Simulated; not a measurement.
# Si2Pt2Th, PBE: a self-consistent calculation at fixed positions

Program: an electronic-structure code (development build), plane waves with its own PAW datasets. The cell is strained, with displaced atoms. It was generated, and needn't be a real material.

## Input

Lengths are in Å, energies in eV and positions fractional. Keys for the starting density, mixing and convergence are left out.

```yaml
crystal:
  lattice:
    - [0.024851, 4.345314, 0.010324]
    - [4.307345, 0.024851, -0.012403]
    - [2.180358, 2.173213, -4.95183]
  atoms:
    - { symbol: Si, position: [0.361484, 0.42504, 0.24247] }
    - { symbol: Si, position: [0.639475, 0.618307, 0.751919] }
    - { symbol: Pt, position: [0.720697, 0.264899, 0.477526] }
    - { symbol: Pt, position: [0.281032, 0.76137, 0.476569] }
    - { symbol: Th, position: [0.004901, 0.970122, 0.011357] }
kpoints:
  mp_grid: { grid: [5, 5, 4], shift: [0.0, 0.5, 0.5] }
magnetization:
  spin_polarized: false
scf:
  occupations: { method: fermi_dirac }
  lower_state_search: "off"
hamiltonian:
  pseudopotentials: { kind: paw }
  xc: pbe
basis:
  ecutwfc: 420
```

## Result

- Free energy: -39555.9913 eV per cell, -7911.1983 eV per atom (its zero depends on the PAW datasets)
- Energy extrapolated to zero smearing: -39555.9411 eV per cell
- Valence electrons: 56
- k-points at the start of the run: 50
- Spin: not polarised

Electrons near each atom are the smooth valence density's integral over a sphere (radii in Å: Si 1.40, Pt 1.40, Th 1.40). The spheres may overlap, only waves up to 11 Å⁻¹ are summed, and the values aren't ionic charges.

| Atom | Electrons |
|---|---|
| Si 1 | 3.92 |
| Si 2 | 3.55 |
| Pt 3 | 17.19 |
| Pt 4 | 17.22 |
| Th 5 | 8.51 |

Long-wave Fourier components of the smooth valence density, as its integral over the cell times exp(-iG·r), in electrons:

| h k l | d, Å | Re | Im |
|---|---|---|---|
| 0 0 1 | 4.951 | -21.5 | -4.83 |
| 1 0 0 | 3.986 | -1.54 | -0.16 |
| 1 0 1 | 3.972 | 7.83 | 0.00 |
| 0 1 1 | 3.958 | 4.04 | 1.02 |
| 0 1 0 | 3.941 | 2.39 | 1.62 |
| 1 1 1 | 3.077 | -15.7 | -1.22 |
| 1 -1 0 | 3.042 | -15.7 | -2.22 |
| 1 0 -1 | 2.634 | 7.32 | -0.44 |
| 0 1 2 | 2.627 | 3.43 | -0.06 |
| 1 0 2 | 2.622 | 0.14 | -1.43 |
| 1 1 2 | 2.614 | 20.8 | 3.76 |
| 0 1 -1 | 2.612 | 3.41 | 0.57 |
| 1 1 0 | 2.612 | 21.2 | -1.19 |
| 1 -1 -1 | 2.600 | 20.6 | -1.67 |

This state isn't known to be the ground state.
